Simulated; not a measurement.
# STe, a composed functional: a self-consistent calculation at fixed positions

Program: an electronic-structure code (development build), plane waves with its own PAW datasets. The cell is a known structure type with other elements put in, then strained and with its atoms displaced. It was generated, and needn't be a real material.

## Input

Lengths are in Å, energies in eV and positions fractional. Keys for the starting density, mixing and convergence are left out.

```yaml
crystal:
  lattice:
    - [3.708622, -0.058582, 0.070292]
    - [-0.058582, 3.606981, 0.020654]
    - [0.070292, 0.020654, 3.635055]
  atoms:
    - { symbol: S, position: [0.484243, 0.521901, 0.534685] }
    - { symbol: Te, position: [0.109856, 0.104609, 0.951419] }
kpoints:
  mp_grid: { grid: [5, 5, 5], shift: [0.0, 0.0, 0.0] }
magnetization:
  spin_polarized: false
scf:
  occupations: { method: fermi_dirac }
  lower_state_search: "off"
hamiltonian:
  pseudopotentials: { kind: paw }
  xc:
    exchange: { pbe: { weight: 1.0, kappa: 0.952, mu: 0.1061 } }
    correlation: lyp
basis:
  ecutwfc: 420
```

## Result

- Free energy: -7750.4058 eV per cell, -3875.2029 eV per atom (its zero depends on the PAW datasets)
- Energy extrapolated to zero smearing: -7750.3895 eV per cell
- Valence electrons: 22
- k-points at the start of the run: 63
- Spin: not polarised

Electrons near each atom are the smooth valence density's integral over a sphere (radii in Å: S 1.32, Te 1.40). The spheres may overlap, only waves up to 11 Å⁻¹ are summed, and the values aren't ionic charges.

| Atom | Electrons |
|---|---|
| S 1 | 5.12 |
| Te 2 | 13.93 |

Long-wave Fourier components of the smooth valence density, as its integral over the cell times exp(-iG·r), in electrons:

| h k l | d, Å | Re | Im |
|---|---|---|---|
| 1 0 0 | 3.705 | 4.97 | -7.29 |
| 0 0 1 | 3.633 | 6.98 | 3.98 |
| 0 1 0 | 3.605 | 5.17 | -6.10 |
| 1 0 1 | 2.646 | 9.57 | -3.32 |
| 1 -1 0 | 2.627 | 10.0 | 0.18 |
| 0 1 1 | 2.575 | 9.30 | -3.43 |
| 1 0 -1 | 2.545 | 6.11 | -6.12 |
| 0 1 -1 | 2.543 | 6.43 | -6.40 |
| 1 1 0 | 2.543 | 3.62 | -7.85 |
| 1 -1 1 | 2.147 | 5.27 | 1.76 |
| 1 1 1 | 2.119 | 2.29 | -5.35 |
| 1 -1 -1 | 2.110 | 5.20 | -2.59 |
| 1 1 -1 | 2.050 | -1.35 | -6.42 |
| 2 0 0 | 1.853 | 1.47 | -5.13 |

This state isn't known to be the ground state.
